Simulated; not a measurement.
# MnGaCo2, PBEsol with spin-orbit coupling: a self-consistent calculation at fixed positions

Program: an electronic-structure code (development build), plane waves with its own PAW datasets. The cell is a known structure type with other elements put in, then strained and with its atoms displaced. It was generated, and needn't be a real material.

## Input

Lengths are in Å, energies in eV and positions fractional. Keys for the starting density, mixing and convergence are left out.

```yaml
crystal:
  lattice:
    - [0.013992, 2.914725, 2.908943]
    - [2.851392, 0.011838, 2.911097]
    - [2.880209, 2.945697, -0.01698]
  atoms:
    - { symbol: Mn, position: [0.496244, 0.494696, 0.503182], spin: 4.5, spin_axis: [0.52893, 0.80674, 0.26346] }
    - { symbol: Ga, position: [0.998903, 0.002762, 0.989197] }
    - { symbol: Co, position: [0.24252, 0.256571, 0.240744], spin: 3, spin_axis: [-0.8083, -0.41851, 0.41413] }
    - { symbol: Co, position: [0.750589, 0.762844, 0.748419], spin: 3, spin_axis: [0.52893, 0.80674, 0.26346] }
kpoints:
  mp_grid: { grid: [5, 5, 5], shift: [0.5, 0.0, 0.5] }
magnetization:
  noncollinear: true
  spin_orbit: true
scf:
  occupations: { method: fermi_dirac }
hamiltonian:
  pseudopotentials: { kind: paw_fr }
  xc: pbesol
basis:
  ecutwfc: 420
```

## Result

- Free energy: -17799.4131 eV per cell, -4449.8533 eV per atom (its zero depends on the PAW datasets)
- Energy extrapolated to zero smearing: -17799.3651 eV per cell
- Valence electrons: 62
- k-points at the start of the run: 125
- Spin: spinor wavefunctions
- Total spin moment of the cell: about (1.5, 3.5, 1.9) μB

Electrons near each atom are the smooth valence density's integral over a sphere (radii in Å: Mn 1.40, Ga 1.40, Co 1.39). The spheres may overlap, only waves up to 11 Å⁻¹ are summed, and the values aren't ionic charges. The spin moments are the program's own, under a smooth weight round each atom that overlaps its neighbours', so an atom can show some of a neighbour's spin and they needn't add up to the total.

| Atom | Electrons | Spin moment (x, y, z), μB |
|---|---|---|
| Mn 1 | 14.66 | 0.95, 2.15, 1.17 |
| Ga 2 | 12.48 | -0.02, -0.04, -0.02 |
| Co 3 | 16.87 | 0.29, 0.65, 0.35 |
| Co 4 | 16.88 | 0.29, 0.64, 0.35 |

Long-wave Fourier components of the smooth valence density, as the integral over the cell of the density times exp(-iG·r), in electrons:

| h k l | d, Å | Re | Im |
|---|---|---|---|
| 0 0 1 | 3.378 | -0.82 | 0.90 |
| 1 1 1 | 3.352 | -3.31 | 0.15 |
| 0 1 0 | 3.333 | -0.91 | -0.57 |
| 1 0 0 | 3.331 | -0.76 | -0.18 |
| 1 0 1 | 2.924 | -5.66 | -0.68 |
| 1 1 0 | 2.918 | -5.67 | 1.48 |
| 0 1 1 | 2.858 | -5.63 | 1.25 |
| 0 1 -1 | 2.072 | 34.3 | -2.06 |
| 1 1 2 | 2.059 | 34.1 | 1.57 |
| 2 1 1 | 2.059 | 34.2 | 1.24 |
| 1 0 -1 | 2.047 | 34.1 | -0.34 |
| 1 2 1 | 2.037 | 33.8 | -0.47 |
| 1 -1 0 | 2.029 | 33.8 | 1.69 |
| 1 0 2 | 1.770 | -1.57 | 0.89 |

This state isn't known to be the ground state.
